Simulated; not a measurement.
# LaNi5, a composed functional: a self-consistent calculation at fixed positions

Program: an electronic-structure code (development build), plane waves with its own PAW datasets. The cell is a known structure type with other elements put in, then strained and with its atoms displaced. It was generated, and needn't be a real material.

## Input

Lengths are in Å, energies in eV and positions fractional. Keys for the starting density, mixing and convergence are left out.

```yaml
crystal:
  lattice:
    - [5.11919, 0.03956, 0.132285]
    - [-2.525335, 4.232144, -0.071799]
    - [0.105352, -0.005202, 4.127863]
  atoms:
    - { symbol: La, position: [0.050846, 8.3e-05, 0.963677] }
    - { symbol: Ni, position: [0.357194, 0.674688, 0.009421] }
    - { symbol: Ni, position: [0.612416, 0.276913, 0.996676] }
    - { symbol: Ni, position: [0.524714, 0.001514, 0.492402] }
    - { symbol: Ni, position: [0.495633, 0.494575, 0.486499] }
    - { symbol: Ni, position: [0.973034, 0.490544, 0.54495] }
kpoints:
  mp_grid: { grid: [4, 4, 5], shift: [0.5, 0.0, 0.5] }
magnetization:
  spin_polarized: false
scf:
  occupations: { method: fermi_dirac }
  lower_state_search: "off"
hamiltonian:
  pseudopotentials: { kind: paw }
  xc: { exchange: { rpw86: 0.82, rpbe: 0.18 }, correlation: lyp }
basis:
  ecutwfc: 420
```

## Result

- Free energy: -35611.3574 eV per cell, -5935.2262 eV per atom (its zero depends on the PAW datasets)
- Energy extrapolated to zero smearing: -35611.2316 eV per cell
- Valence electrons: 101
- k-points at the start of the run: 40
- Spin: not polarised

Electrons near each atom are the smooth valence density's integral over a sphere (radii in Å: La 1.40, Ni 1.38). The spheres may overlap, only waves up to 11 Å⁻¹ are summed, and the values aren't ionic charges.

| Atom | Electrons |
|---|---|
| La 1 | 8.38 |
| Ni 2 | 17.79 |
| Ni 3 | 17.92 |
| Ni 4 | 17.88 |
| Ni 5 | 17.79 |
| Ni 6 | 17.68 |

Long-wave Fourier components of the smooth valence density, as its integral over the cell times exp(-iG·r), in electrons:

| h k l | d, Å | Re | Im |
|---|---|---|---|
| 1 0 0 | 4.413 | -31.2 | 0.45 |
| 1 -1 0 | 4.352 | -23.6 | -0.81 |
| 0 1 0 | 4.252 | -18.8 | -3.09 |
| 0 0 1 | 4.124 | -8.63 | 3.09 |
| 1 0 1 | 3.079 | -2.02 | -0.30 |
| 1 -1 1 | 3.063 | 6.01 | -4.29 |
| 0 1 -1 | 2.965 | 7.22 | 2.10 |
| 0 1 1 | 2.955 | 9.53 | -2.02 |
| 1 0 -1 | 2.951 | 0.01 | -13.6 |
| 1 -1 -1 | 2.928 | 2.15 | 2.28 |
| 2 -1 0 | 2.557 | 13.6 | -8.19 |
| 1 1 0 | 2.496 | 12.2 | 4.57 |
| 1 -2 0 | 2.462 | 14.0 | -3.06 |
| 2 -1 1 | 2.225 | 35.2 | 3.65 |

This state isn't known to be the ground state.
